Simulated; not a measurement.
# Ag6Hg6As6S18, a composed functional: a self-consistent calculation at fixed positions

Program: an electronic-structure code (development build), plane waves with its own PAW datasets. The cell is a slab in vacuum. It was generated, and needn't be a real material.

## Input

Lengths are in Å, energies in eV and positions fractional. Keys for the starting density, mixing and convergence are left out.

```yaml
crystal:
  lattice:
    - [7.653301, 0.0, 0.0]
    - [1.408223, -6.21537, 0.0]
    - [0.0, 0.0, 26.916675]
  atoms:
    - { symbol: Ag, position: [0.856763, 0.235049, 0.080239] }
    - { symbol: Ag, position: [0.164544, 0.666992, 0.274281] }
    - { symbol: Ag, position: [0.428748, 0.113912, 0.468213] }
    - { symbol: Ag, position: [0.391289, 0.157455, 0.092327] }
    - { symbol: Ag, position: [0.662722, 0.599142, 0.284367] }
    - { symbol: Ag, position: [0.950177, 0.051181, 0.475865] }
    - { symbol: Hg, position: [0.259111, 0.696259, 0.02668] }
    - { symbol: Hg, position: [0.537977, 0.139021, 0.224507] }
    - { symbol: Hg, position: [0.822461, 0.591845, 0.418469] }
    - { symbol: Hg, position: [0.929611, 0.720084, 0.151328] }
    - { symbol: Hg, position: [0.222357, 0.162567, 0.343803] }
    - { symbol: Hg, position: [0.500568, 0.59261, 0.5392] }
    - { symbol: As, position: [0.753807, 0.753159, 0.019584] }
    - { symbol: As, position: [0.047075, 0.188819, 0.215053] }
    - { symbol: As, position: [0.31185, 0.635983, 0.407782] }
    - { symbol: As, position: [0.439038, 0.664104, 0.158517] }
    - { symbol: As, position: [0.725422, 0.11304, 0.352371] }
    - { symbol: As, position: [0.01531, 0.551164, 0.541464] }
    - { symbol: S, position: [0.829886, 0.39446, 0.16736] }
    - { symbol: S, position: [0.106105, 0.855785, 0.361664] }
    - { symbol: S, position: [0.385998, 0.290887, 0.55403] }
    - { symbol: S, position: [0.322792, 0.383204, 0.171975] }
    - { symbol: S, position: [0.618769, 0.822059, 0.364024] }
    - { symbol: S, position: [0.898558, 0.250489, 0.558325] }
    - { symbol: S, position: [0.196497, 0.843457, 0.120759] }
    - { symbol: S, position: [0.484572, 0.282533, 0.315515] }
    - { symbol: S, position: [0.762152, 0.742195, 0.507626] }
    - { symbol: S, position: [0.577003, 0.503562, 0.03721] }
    - { symbol: S, position: [0.848088, 0.95885, 0.235474] }
    - { symbol: S, position: [0.149725, 0.403495, 0.425247] }
    - { symbol: S, position: [0.686772, 0.947762, 0.089624] }
    - { symbol: S, position: [0.988009, 0.399913, 0.283093] }
    - { symbol: S, position: [0.257919, 0.846471, 0.476539] }
    - { symbol: S, position: [0.135649, 0.338364, 0.039082] }
    - { symbol: S, position: [0.404305, 0.78346, 0.2335] }
    - { symbol: S, position: [0.686149, 0.238311, 0.427115] }
kpoints:
  mp_grid: { grid: [3, 3, 1], shift: [0.0, 0.5, 0.0] }
magnetization:
  spin_polarized: false
scf:
  occupations: { method: methfessel_paxton, width: 0.0286 }
  lower_state_search: "off"
hamiltonian:
  pseudopotentials: { kind: paw }
  xc:
    exchange: { pbe: { weight: 1.0, kappa: 0.938, mu: 0.2111 } }
    correlation: { pbe: { weight: 1.0, beta: 0.0678 } }
basis:
  ecutwfc: 420
```

## Result

- Free energy: -173669.9670 eV per cell, -4824.1657 eV per atom (its zero depends on the PAW datasets)
- Energy extrapolated to zero smearing: -173669.9664 eV per cell
- Valence electrons: 432
- k-points at the start of the run: 5
- Spin: not polarised

Electrons near each atom are the smooth valence density's integral over a sphere (radii in Å: Ag 1.40, Hg 1.40, As 1.40, S 1.32). The spheres may overlap, only waves up to 11 Å⁻¹ are summed, and the values aren't ionic charges.

| Atom | Electrons |
|---|---|
| Ag 1 | 18.02 |
| Ag 2 | 18.11 |
| Ag 3 | 18.09 |
| Ag 4 | 18.08 |
| Ag 5 | 18.04 |
| Ag 6 | 18.07 |
| Hg 7 | 18.48 |
| Hg 8 | 18.66 |
| Hg 9 | 18.64 |
| Hg 10 | 18.63 |
| Hg 11 | 18.70 |
| Hg 12 | 18.60 |
| As 13 | 13.83 |
| As 14 | 14.06 |
| As 15 | 14.27 |
| As 16 | 14.40 |
| As 17 | 14.44 |
| As 18 | 13.83 |
| S 19 | 5.40 |
| S 20 | 5.44 |
| S 21 | 5.23 |
| S 22 | 5.44 |
| S 23 | 5.46 |
| S 24 | 5.15 |
| S 25 | 5.41 |
| S 26 | 5.52 |
| S 27 | 5.38 |
| S 28 | 5.25 |
| S 29 | 5.32 |
| S 30 | 5.43 |
| S 31 | 5.44 |
| S 32 | 5.44 |
| S 33 | 5.46 |
| S 34 | 5.15 |
| S 35 | 5.54 |
| S 36 | 5.48 |

Long-wave Fourier components of the smooth valence density, as its integral over the cell times exp(-iG·r), in electrons:

| h k l | d, Å | Re | Im |
|---|---|---|---|
| 0 0 1 | 26.917 | -51.9 | -223 |
| 0 0 2 | 13.458 | 51.9 | -22.6 |
| 0 0 3 | 8.972 | -34.4 | -43.9 |
| 1 0 0 | 7.464 | -5.13 | -3.14 |
| 1 0 1 | 7.193 | -3.55 | 1.85 |
| 1 0 -1 | 7.193 | 1.85 | -3.00 |
| 0 0 4 | 6.729 | 37.4 | -35.3 |
| 1 0 2 | 6.527 | 3.16 | 3.70 |
| 1 0 -2 | 6.527 | 0.00 | 0.54 |
| 0 1 0 | 6.215 | -17.5 | 12.6 |
| 0 1 1 | 6.056 | 5.17 | 5.36 |
| 0 1 -1 | 6.056 | 9.16 | 17.7 |
| 1 0 3 | 5.738 | -1.07 | -9.69 |
| 1 0 -3 | 5.738 | -5.68 | 1.87 |

This state isn't known to be the ground state.
